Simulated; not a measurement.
# Si2Cu4O8, a composed functional: a self-consistent calculation at fixed positions

Program: an electronic-structure code (development build), plane waves with its own PAW datasets. The cell is a known structure type with other elements put in, at an estimated volume. It was generated, and needn't be a real material.

## Input

Lengths are in Å, energies in eV and positions fractional. Keys for the starting density, mixing and convergence are left out.

```yaml
crystal:
  lattice:
    - [0.0, 5.67153528, 0.0]
    - [4.92941978, -2.83576764, 0.0]
    - [0.0, 0.0, -4.44286687]
  atoms:
    - { symbol: Si, position: [0.3309, 0.6618, 0.1462] }
    - { symbol: Si, position: [0.6691, 0.3382, 0.8538] }
    - { symbol: Cu, position: [0.0, 0.0, 0.5] }
    - { symbol: Cu, position: [0.5, 0.0, 0.5] }
    - { symbol: Cu, position: [0.5, 0.5, 0.5] }
    - { symbol: Cu, position: [0.0, 0.5, 0.5] }
    - { symbol: O, position: [0.8292, 0.6584, 0.7781] }
    - { symbol: O, position: [0.1708, 0.3416, 0.2219] }
    - { symbol: O, position: [0.3337, 0.6674, 0.7837] }
    - { symbol: O, position: [0.6663, 0.3326, 0.2163] }
    - { symbol: O, position: [0.347, 0.1728, 0.7804] }
    - { symbol: O, position: [0.1742, 0.8272, 0.2196] }
    - { symbol: O, position: [0.653, 0.8272, 0.2196] }
    - { symbol: O, position: [0.8258, 0.1728, 0.7804] }
kpoints:
  mp_grid: { grid: [4, 4, 4], shift: [0.0, 0.5, 0.0] }
magnetization:
  spin_polarized: false
scf:
  occupations: { method: fermi_dirac }
  lower_state_search: "off"
hamiltonian:
  pseudopotentials: { kind: paw }
  xc: { exchange: slater, correlation: lda }
basis:
  ecutwfc: 420
```

## Result

- Free energy: -31875.6535 eV per cell, -2276.8324 eV per atom (its zero depends on the PAW datasets)
- Energy extrapolated to zero smearing: -31875.4359 eV per cell
- Valence electrons: 132
- k-points at the start of the run: 22
- Spin: not polarised

Electrons near each atom are the smooth valence density's integral over a sphere (radii in Å: Si 1.40, Cu 1.40, O 0.95). The spheres may overlap, only waves up to 11 Å⁻¹ are summed, and the values aren't ionic charges.

| Atom | Electrons |
|---|---|
| Si 1 | 7.99 |
| Si 2 | 7.99 |
| Cu 3 | 18.65 |
| Cu 4 | 19.41 |
| Cu 5 | 19.43 |
| Cu 6 | 19.43 |
| O 7 | 5.79 |
| O 8 | 5.79 |
| O 9 | 5.83 |
| O 10 | 5.83 |
| O 11 | 5.79 |
| O 12 | 5.79 |
| O 13 | 5.79 |
| O 14 | 5.79 |

Long-wave Fourier components of the smooth valence density, as its integral over the cell times exp(-iG·r), in electrons:

| h k l | d, Å | Re | Im |
|---|---|---|---|
| 0 1 0 | 4.929 | -3.60 | 0.00 |
| 1 0 0 | 4.916 | -3.74 | 0.00 |
| 1 -1 0 | 4.916 | -3.74 | 0.00 |
| 0 0 1 | 4.443 | -55.4 | 0.00 |
| 0 1 1 | 3.300 | 1.33 | 0.00 |
| 0 1 -1 | 3.300 | -3.18 | 0.00 |
| 1 0 1 | 3.296 | -3.60 | 0.00 |
| 1 0 -1 | 3.296 | 1.45 | 0.00 |
| 1 -1 1 | 3.296 | 1.45 | 0.00 |
| 1 -1 -1 | 3.296 | -3.60 | 0.00 |
| 1 1 0 | 2.843 | 1.86 | 0.00 |
| 1 -2 0 | 2.843 | 1.86 | 0.00 |
| 2 -1 0 | 2.836 | 1.91 | 0.00 |
| 0 2 0 | 2.465 | 36.3 | 0.00 |

This state isn't known to be the ground state.
